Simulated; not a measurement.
# KH3, r2SCAN: a self-consistent calculation at fixed positions

Program: an electronic-structure code (development build), plane waves with its own PAW datasets. The system is an isolated atom, molecule or cluster in a periodic box.

## Input

Lengths are in Å, energies in eV and positions fractional. Keys for the starting density, mixing and convergence are left out.

```yaml
crystal:
  lattice:
    - [14.116917, 0.0, 0.0]
    - [0.0, 12.810159, 0.0]
    - [0.0, 0.0, 12.866591]
  atoms:
    - { symbol: K, position: [0.480383554, 0.508554358, 0.492297586] }
    - { symbol: H, position: [0.63577671, 0.544986561, 0.442149835] }
    - { symbol: H, position: [0.463267206, 0.401377521, 0.600382883] }
    - { symbol: H, position: [0.36422329, 0.598622479, 0.399617117] }
kpoints:
  mp_grid: { grid: [1, 1, 1], shift: [0.0, 0.0, 0.0] }
magnetization:
  spin_polarized: false
scf:
  occupations: { method: fermi_dirac, width: 0.036 }
  lower_state_search: "off"
hamiltonian:
  pseudopotentials: { kind: paw }
  xc: r2scan
basis:
  ecutwfc: 500
```

## Result

- Free energy: -1583.2947 eV per cell, -395.8237 eV per atom (its zero depends on the PAW datasets)
- Energy extrapolated to zero smearing: -1583.2472 eV per cell
- Valence electrons: 12
- k-points at the start of the run: 1
- Spin: not polarised

Electrons near each atom are the smooth valence density's integral over a sphere (radii in Å: K 1.40, H 0.66). The spheres may overlap, only waves up to 11 Å⁻¹ are summed, and the values aren't ionic charges.

| Atom | Electrons |
|---|---|
| K 1 | 7.90 |
| H 2 | 0.50 |
| H 3 | 0.54 |
| H 4 | 0.50 |

Long-wave Fourier components of the smooth valence density, as its integral over the cell times exp(-iG·r), in electrons:

| h k l | d, Å | Re | Im |
|---|---|---|---|
| 1 0 0 | 14.117 | -10.8 | -1.26 |
| 0 0 1 | 12.867 | -11.1 | -0.81 |
| 0 1 0 | 12.810 | -11.1 | 0.76 |
| 1 0 1 | 9.509 | 9.92 | 1.49 |
| 1 0 -1 | 9.509 | 10.1 | 0.63 |
| 1 1 0 | 9.487 | 10.2 | 0.63 |
| 1 -1 0 | 9.487 | 9.88 | 1.46 |
| 0 1 1 | 9.078 | 11.3 | 0.05 |
| 0 1 -1 | 9.078 | 9.37 | -1.48 |
| 1 1 1 | 7.636 | -10.2 | -1.21 |
| 1 1 -1 | 7.636 | -8.79 | 0.27 |
| 1 -1 1 | 7.636 | -8.51 | -1.48 |
| 1 -1 -1 | 7.636 | -10.1 | -1.18 |
| 2 0 0 | 7.059 | 7.98 | 2.31 |

This state isn't known to be the ground state.
